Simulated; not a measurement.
# LuCo3, PBE: a self-consistent calculation at fixed positions

Program: an electronic-structure code (development build), plane waves with its own PAW datasets. The cell is a known structure type with other elements put in, at an estimated volume. It was generated, and needn't be a real material.

## Input

Lengths are in Å, energies in eV and positions fractional. Keys for the starting density, mixing and convergence are left out.

```yaml
crystal:
  lattice:
    - [3.830991, 0.0, 0.0]
    - [0.0, 3.830991, 0.0]
    - [0.0, 0.0, 3.830991]
  atoms:
    - { symbol: Lu, position: [0.0, 0.0, 0.0] }
    - { symbol: Co, position: [0.0, 0.5, 0.5] }
    - { symbol: Co, position: [0.5, 0.0, 0.5] }
    - { symbol: Co, position: [0.5, 0.5, 0.0] }
kpoints:
  mp_grid: { grid: [5, 5, 5], shift: [0.5, 0.5, 0.5] }
magnetization:
  spin_polarized: false
scf:
  occupations: { method: fermi_dirac, width: 0.0292 }
  lower_state_search: "off"
hamiltonian:
  pseudopotentials: { kind: paw }
  xc: pbe
basis:
  ecutwfc: 420
```

## Result

- Free energy: -30110.1695 eV per cell, -7527.5424 eV per atom (its zero depends on the PAW datasets)
- Energy extrapolated to zero smearing: -30110.1578 eV per cell
- Valence electrons: 76
- k-points at the start of the run: 10
- Spin: not polarised

Electrons near each atom are the smooth valence density's integral over a sphere (radii in Å: Lu 1.40, Co 1.39). The spheres may overlap, only waves up to 11 Å⁻¹ are summed, and the values aren't ionic charges.

| Atom | Electrons |
|---|---|
| Lu 1 | 23.41 |
| Co 2 | 16.72 |
| Co 3 | 16.72 |
| Co 4 | 16.72 |

Long-wave Fourier components of the smooth valence density, as the integral over the cell of the density times exp(-iG·r), in electrons:

| h k l | d, Å | Re | Im |
|---|---|---|---|
| 0 0 1 | 3.831 | 5.50 | 0.00 |
| 0 1 0 | 3.831 | 5.50 | 0.00 |
| 1 0 0 | 3.831 | 5.50 | 0.00 |
| 0 1 1 | 2.709 | 4.24 | 0.00 |
| 0 1 -1 | 2.709 | 4.24 | 0.00 |
| 1 0 1 | 2.709 | 4.24 | 0.00 |
| 1 0 -1 | 2.709 | 4.24 | 0.00 |
| 1 1 0 | 2.709 | 4.24 | 0.00 |
| 1 -1 0 | 2.709 | 4.24 | 0.00 |
| 1 1 1 | 2.212 | 44.8 | 0.00 |
| 1 1 -1 | 2.212 | 44.8 | 0.00 |
| 1 -1 1 | 2.212 | 44.8 | 0.00 |
| 1 -1 -1 | 2.212 | 44.8 | 0.00 |
| 0 0 2 | 1.915 | 39.6 | 0.00 |

This state isn't known to be the ground state. Spin polarisation was switched off, and a magnetic state may lie much lower.
